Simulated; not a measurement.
# Fe4Mg8, revPBE: a self-consistent calculation at fixed positions

Program: an electronic-structure code (development build), plane waves with its own PAW datasets. The cell is a known structure type with other elements put in, at an estimated volume. It was generated, and needn't be a real material.

## Input

Lengths are in Å, energies in eV and positions fractional. Keys for the starting density, mixing and convergence are left out.

```yaml
crystal:
  lattice:
    - [8.873277, 0.0, 0.0]
    - [0.0, 3.541249, 0.0]
    - [0.0, 0.0, 6.034519]
  atoms:
    - { symbol: Fe, position: [0.17, 0.25, 0.13] }
    - { symbol: Fe, position: [0.33, 0.75, 0.63] }
    - { symbol: Fe, position: [0.67, 0.25, 0.37] }
    - { symbol: Fe, position: [0.83, 0.75, 0.87] }
    - { symbol: Mg, position: [0.392, 0.25, 0.377] }
    - { symbol: Mg, position: [0.108, 0.75, 0.877] }
    - { symbol: Mg, position: [0.892, 0.25, 0.123] }
    - { symbol: Mg, position: [0.608, 0.75, 0.623] }
    - { symbol: Mg, position: [0.38, 0.25, 0.883] }
    - { symbol: Mg, position: [0.12, 0.75, 0.383] }
    - { symbol: Mg, position: [0.88, 0.25, 0.617] }
    - { symbol: Mg, position: [0.62, 0.75, 0.117] }
kpoints:
  mp_grid: { grid: [2, 5, 3], shift: [0.5, 0.0, 0.5] }
magnetization:
  spin_polarized: false
scf:
  occupations: { method: fermi_dirac, width: 0.071 }
  lower_state_search: "off"
hamiltonian:
  pseudopotentials: { kind: paw }
  xc: revpbe
basis:
  ecutwfc: 420
```

## Result

- Free energy: -33329.9250 eV per cell, -2777.4937 eV per atom (its zero depends on the PAW datasets)
- Energy extrapolated to zero smearing: -33329.7744 eV per cell
- Valence electrons: 144
- k-points at the start of the run: 6
- Spin: not polarised

Electrons near each atom are the smooth valence density's integral over a sphere (radii in Å: Fe 1.40, Mg 1.40). The spheres may overlap, only waves up to 11 Å⁻¹ are summed, and the values aren't ionic charges.

| Atom | Electrons |
|---|---|
| Fe 1 | 15.84 |
| Fe 2 | 15.84 |
| Fe 3 | 15.84 |
| Fe 4 | 15.84 |
| Mg 5 | 9.43 |
| Mg 6 | 9.43 |
| Mg 7 | 9.43 |
| Mg 8 | 9.43 |
| Mg 9 | 9.33 |
| Mg 10 | 9.33 |
| Mg 11 | 9.33 |
| Mg 12 | 9.33 |

Long-wave Fourier components of the smooth valence density, as its integral over the cell times exp(-iG·r), in electrons:

| h k l | d, Å | Re | Im |
|---|---|---|---|
| 1 0 1 | 4.990 | 19.3 | 0.00 |
| 1 0 -1 | 4.990 | 19.3 | 0.00 |
| 2 0 0 | 4.437 | -20.3 | 0.00 |
| 2 0 1 | 3.575 | -30.7 | 0.00 |
| 2 0 -1 | 3.575 | 30.7 | 0.00 |
| 0 1 1 | 3.054 | -34.7 | 0.00 |
| 0 1 -1 | 3.054 | 34.7 | 0.00 |
| 0 0 2 | 3.017 | 0.47 | 0.00 |
| 1 1 1 | 2.888 | -28.5 | 0.00 |
| 1 1 -1 | 2.888 | -28.5 | 0.00 |
| 1 -1 1 | 2.888 | 28.5 | 0.00 |
| 1 -1 -1 | 2.888 | 28.5 | 0.00 |
| 1 0 2 | 2.857 | -2.64 | 0.00 |
| 1 0 -2 | 2.857 | 2.64 | 0.00 |

This state isn't known to be the ground state.
